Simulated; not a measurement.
# S4Ag2Ga2, PBE: a self-consistent calculation at fixed positions

Program: an electronic-structure code (development build), plane waves with its own PAW datasets. The cell is a known structure type with other elements put in, at an estimated volume. It was generated, and needn't be a real material.

## Input

Lengths are in Å, energies in eV and positions fractional. Keys for the starting density, mixing and convergence are left out.

```yaml
crystal:
  lattice:
    - [3.462283, 0.0, 0.0]
    - [-1.731141, 2.998429, 0.0]
    - [0.0, 0.0, 14.131086]
  atoms:
    - { symbol: S, position: [0.3333, 0.6667, 0.0804] }
    - { symbol: S, position: [0.6666, 0.3333, 0.5804] }
    - { symbol: S, position: [0.3333, 0.6667, 0.4196] }
    - { symbol: S, position: [0.6667, 0.3334, 0.9196] }
    - { symbol: Ag, position: [0.3333, 0.6667, 0.25] }
    - { symbol: Ag, position: [0.6666, 0.3333, 0.75] }
    - { symbol: Ga, position: [0.0, 0.0, 0.0] }
    - { symbol: Ga, position: [0.0, 0.0, 0.5] }
kpoints:
  mp_grid: { grid: [6, 6, 2], shift: [0.0, 0.0, 0.0] }
magnetization:
  spin_polarized: false
scf:
  occupations: { method: fermi_dirac }
  lower_state_search: "off"
hamiltonian:
  pseudopotentials: { kind: paw }
  xc: pbe
basis:
  ecutwfc: 420
```

## Result

- Free energy: -26356.7425 eV per cell, -3294.5928 eV per atom (its zero depends on the PAW datasets)
- Energy extrapolated to zero smearing: -26356.7420 eV per cell
- Valence electrons: 88
- k-points at the start of the run: 40
- Spin: not polarised

Electrons near each atom are the smooth valence density's integral over a sphere (radii in Å: S 1.32, Ag 1.40, Ga 1.40). The spheres may overlap, only waves up to 11 Å⁻¹ are summed, and the values aren't ionic charges.

| Atom | Electrons |
|---|---|
| S 1 | 5.62 |
| S 2 | 5.62 |
| S 3 | 5.62 |
| S 4 | 5.62 |
| Ag 5 | 18.02 |
| Ag 6 | 18.02 |
| Ga 7 | 12.71 |
| Ga 8 | 12.71 |

Long-wave Fourier components of the smooth valence density, as the integral over the cell of the density times exp(-iG·r), in electrons:

| h k l | d, Å | Re | Im |
|---|---|---|---|
| 0 0 2 | 7.066 | -0.05 | 0.00 |
| 0 0 4 | 3.533 | 41.7 | 0.00 |
| 0 1 0 | 2.998 | 0.22 | 0.00 |
| 1 0 0 | 2.998 | 0.21 | 0.00 |
| 1 -1 0 | 2.998 | 0.21 | -0.01 |
| 0 1 1 | 2.933 | 25.8 | 0.00 |
| 0 1 -1 | 2.933 | -25.8 | 0.00 |
| 1 0 1 | 2.933 | -25.8 | -0.01 |
| 1 0 -1 | 2.933 | 25.8 | 0.01 |
| 1 -1 1 | 2.933 | 25.8 | 0.01 |
| 1 -1 -1 | 2.933 | -25.8 | -0.01 |
| 0 1 2 | 2.760 | 26.7 | 0.00 |
| 0 1 -2 | 2.760 | 26.7 | 0.00 |
| 1 0 2 | 2.760 | 26.7 | 0.00 |

This state isn't known to be the ground state.
